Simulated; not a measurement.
# Mn2Ca6N6Pd, r2SCAN: a self-consistent calculation at fixed positions

Program: an electronic-structure code (development build), plane waves with its own PAW datasets. The cell is a known structure type with other elements put in, at an estimated volume. It was generated, and needn't be a real material.

## Input

Lengths are in Å, energies in eV and positions fractional. Keys for the starting density, mixing and convergence are left out.

```yaml
crystal:
  lattice:
    - [4.474829, 2.583546, 3.087363]
    - [-4.474829, 2.583546, 3.087363]
    - [0.0, -5.167093, 3.087363]
  atoms:
    - { symbol: Mn, position: [0.3788, 0.3788, 0.3788] }
    - { symbol: Mn, position: [0.6212, 0.6212, 0.6212] }
    - { symbol: Ca, position: [0.20469, 0.3531, 0.89398] }
    - { symbol: Ca, position: [0.89398, 0.20469, 0.3531] }
    - { symbol: Ca, position: [0.3531, 0.89398, 0.20469] }
    - { symbol: Ca, position: [0.79531, 0.6469, 0.10602] }
    - { symbol: Ca, position: [0.10602, 0.79531, 0.6469] }
    - { symbol: Ca, position: [0.6469, 0.10602, 0.79531] }
    - { symbol: "N", position: [0.53504, 0.28034, 0.15707] }
    - { symbol: "N", position: [0.15707, 0.53504, 0.28034] }
    - { symbol: "N", position: [0.28034, 0.15707, 0.53504] }
    - { symbol: "N", position: [0.46496, 0.71966, 0.84293] }
    - { symbol: "N", position: [0.84293, 0.46496, 0.71966] }
    - { symbol: "N", position: [0.71966, 0.84293, 0.46496] }
    - { symbol: Pd, position: [0.0, 0.0, 0.0] }
kpoints:
  mp_grid: { grid: [3, 3, 3], shift: [0.5, 0.5, 0.5] }
magnetization:
  spin_polarized: false
scf:
  occupations: { method: fermi_dirac }
  lower_state_search: "off"
hamiltonian:
  pseudopotentials: { kind: paw }
  xc: r2scan
basis:
  ecutwfc: 500
```

## Result

- Free energy: -28043.8392 eV per cell, -1869.5893 eV per atom (its zero depends on the PAW datasets)
- Energy extrapolated to zero smearing: -28043.7711 eV per cell
- Valence electrons: 138
- k-points at the start of the run: 6
- Spin: not polarised

Electrons near each atom are the smooth valence density's integral over a sphere (radii in Å: Mn 1.40, Ca 1.40, N 1.02, Pd 1.40). The spheres may overlap, only waves up to 11 Å⁻¹ are summed, and the values aren't ionic charges.

| Atom | Electrons |
|---|---|
| Mn 1 | 15.97 |
| Mn 2 | 15.97 |
| Ca 3 | 8.70 |
| Ca 4 | 8.70 |
| Ca 5 | 8.70 |
| Ca 6 | 8.70 |
| Ca 7 | 8.70 |
| Ca 8 | 8.70 |
| N 9 | 4.87 |
| N 10 | 4.87 |
| N 11 | 4.87 |
| N 12 | 4.87 |
| N 13 | 4.87 |
| N 14 | 4.87 |
| Pd 15 | 17.80 |

Long-wave Fourier components of the smooth valence density, as its integral over the cell times exp(-iG·r), in electrons:

| h k l | d, Å | Re | Im |
|---|---|---|---|
| 0 0 1 | 5.944 | -1.37 | 0.00 |
| 0 1 0 | 5.944 | -1.37 | 0.00 |
| 1 0 0 | 5.944 | -1.37 | 0.00 |
| 0 1 -1 | 4.475 | 28.4 | 0.00 |
| 1 0 -1 | 4.475 | 28.4 | 0.00 |
| 1 -1 0 | 4.475 | 28.4 | 0.00 |
| 0 1 1 | 3.975 | 6.48 | 0.00 |
| 1 0 1 | 3.975 | 6.48 | 0.00 |
| 1 1 0 | 3.975 | 6.48 | 0.00 |
| 1 -1 1 | 3.575 | -2.27 | 0.00 |
| 1 -1 -1 | 3.575 | -2.27 | 0.00 |
| 1 1 -1 | 3.575 | -2.27 | 0.00 |
| 1 1 1 | 3.087 | 13.6 | 0.00 |
| 0 2 -1 | 2.793 | -0.94 | 0.00 |

This state isn't known to be the ground state.
